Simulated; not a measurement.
# Pd4B4, r2SCAN: a self-consistent calculation at fixed positions

Program: an electronic-structure code (development build), plane waves with its own PAW datasets. The cell is a known structure type with other elements put in, at an estimated volume. It was generated, and needn't be a real material.

## Input

Lengths are in Å, energies in eV and positions fractional. Keys for the starting density, mixing and convergence are left out.

```yaml
crystal:
  lattice:
    - [5.49473268, 0.0, 0.0]
    - [0.0, 5.01630629, 0.0]
    - [0.0, 0.0, 3.02913621]
  atoms:
    - { symbol: Pd, position: [0.19, 0.007, 0.25] }
    - { symbol: Pd, position: [0.81, 0.993, 0.75] }
    - { symbol: Pd, position: [0.69, 0.493, 0.75] }
    - { symbol: Pd, position: [0.31, 0.507, 0.25] }
    - { symbol: B, position: [0.57, 0.19, 0.25] }
    - { symbol: B, position: [0.43, 0.81, 0.75] }
    - { symbol: B, position: [0.07, 0.31, 0.75] }
    - { symbol: B, position: [0.93, 0.69, 0.25] }
kpoints:
  mp_grid: { grid: [4, 4, 6], shift: [0.5, 0.5, 0.0] }
magnetization:
  spin_polarized: false
scf:
  occupations: { method: fermi_dirac, width: 0.0192 }
  lower_state_search: "off"
hamiltonian:
  pseudopotentials: { kind: paw }
  xc: r2scan
basis:
  ecutwfc: 500
```

## Result

- Free energy: -28566.4948 eV per cell, -3570.8119 eV per atom (its zero depends on the PAW datasets)
- Energy extrapolated to zero smearing: -28566.4925 eV per cell
- Valence electrons: 84
- k-points at the start of the run: 16
- Spin: not polarised

Electrons near each atom are the smooth valence density's integral over a sphere (radii in Å: Pd 1.40, B 1.15). The spheres may overlap, only waves up to 11 Å⁻¹ are summed, and the values aren't ionic charges.

| Atom | Electrons |
|---|---|
| Pd 1 | 17.98 |
| Pd 2 | 17.98 |
| Pd 3 | 17.98 |
| Pd 4 | 17.98 |
| B 5 | 2.84 |
| B 6 | 2.84 |
| B 7 | 2.84 |
| B 8 | 2.84 |

Long-wave Fourier components of the smooth valence density, as its integral over the cell times exp(-iG·r), in electrons:

| h k l | d, Å | Re | Im |
|---|---|---|---|
| 1 1 0 | 3.705 | 17.3 | 0.00 |
| 1 -1 0 | 3.705 | 17.3 | 0.00 |
| 2 0 0 | 2.747 | -28.6 | 0.00 |
| 1 0 1 | 2.653 | -36.9 | 0.00 |
| 1 0 -1 | 2.653 | 36.9 | 0.00 |
| 0 2 0 | 2.508 | 36.4 | 0.00 |
| 2 1 0 | 2.410 | -3.42 | 0.00 |
| 2 -1 0 | 2.410 | 3.42 | 0.00 |
| 1 1 1 | 2.345 | 1.99 | 0.00 |
| 1 1 -1 | 2.345 | -1.99 | 0.00 |
| 1 -1 1 | 2.345 | -1.99 | 0.00 |
| 1 -1 -1 | 2.345 | 1.99 | 0.00 |
| 1 2 0 | 2.282 | -2.06 | 0.00 |
| 1 -2 0 | 2.282 | 2.06 | 0.00 |

This state isn't known to be the ground state.
